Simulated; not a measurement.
# Te4Al2Cd, PBE: a self-consistent calculation at fixed positions

Program: an electronic-structure code (development build), plane waves with its own PAW datasets. The cell is a known structure type with other elements put in, then strained and with its atoms displaced. It was generated, and needn't be a real material.

## Input

Lengths are in Å, energies in eV and positions fractional. Keys for the starting density, mixing and convergence are left out.

```yaml
crystal:
  lattice:
    - [-0.18496, 6.150901, 0.131842]
    - [6.100734, -0.18496, 0.15888]
    - [2.810259, 2.860465, -5.510192]
  atoms:
    - { symbol: Te, position: [0.380743, 0.401067, 0.742685] }
    - { symbol: Te, position: [0.598127, 0.127785, 0.270895] }
    - { symbol: Te, position: [0.867547, 0.848575, 0.730402] }
    - { symbol: Te, position: [0.165054, 0.605313, 0.254748] }
    - { symbol: Al, position: [0.754509, 0.252148, 0.522634] }
    - { symbol: Al, position: [0.498895, 0.495015, 0.972247] }
    - { symbol: Cd, position: [0.001399, 0.990641, 0.978365] }
kpoints:
  mp_grid: { grid: [4, 4, 3], shift: [0.0, 0.5, 0.0] }
magnetization:
  spin_polarized: false
scf:
  occupations: { method: fermi_dirac }
  lower_state_search: "off"
hamiltonian:
  pseudopotentials: { kind: paw }
  xc: pbe
basis:
  ecutwfc: 420
```

## Result

- Free energy: -37250.7273 eV per cell, -5321.5325 eV per atom (its zero depends on the PAW datasets)
- Energy extrapolated to zero smearing: -37250.7272 eV per cell
- Valence electrons: 90
- k-points at the start of the run: 24
- Spin: not polarised

Electrons near each atom are the smooth valence density's integral over a sphere (radii in Å: Te 1.40, Al 1.40, Cd 1.40). The spheres may overlap, only waves up to 11 Å⁻¹ are summed, and the values aren't ionic charges.

| Atom | Electrons |
|---|---|
| Te 1 | 14.41 |
| Te 2 | 14.20 |
| Te 3 | 14.32 |
| Te 4 | 14.22 |
| Al 5 | 2.09 |
| Al 6 | 2.60 |
| Cd 7 | 18.82 |

Long-wave Fourier components of the smooth valence density, as the integral over the cell of the density times exp(-iG·r), in electrons:

| h k l | d, Å | Re | Im |
|---|---|---|---|
| 0 0 1 | 5.646 | 12.9 | 2.82 |
| 1 0 0 | 5.498 | 10.8 | -1.45 |
| 0 1 0 | 5.482 | 11.2 | 0.94 |
| 1 0 1 | 5.293 | 11.2 | 1.93 |
| 0 1 1 | 5.240 | 9.83 | 2.85 |
| 1 -1 0 | 4.462 | 17.1 | 1.22 |
| 1 1 1 | 4.193 | 16.3 | -0.28 |
| 1 -1 1 | 3.512 | 18.1 | 42.7 |
| 1 -1 -1 | 3.490 | 14.1 | -44.1 |
| 1 1 0 | 3.482 | 15.9 | 42.6 |
| 0 1 -1 | 3.281 | 15.7 | 0.94 |
| 1 0 -1 | 3.276 | 17.3 | -5.94 |
| 1 1 2 | 3.261 | 15.0 | -34.4 |
| 1 0 2 | 3.145 | 16.7 | 3.66 |

This state isn't known to be the ground state.
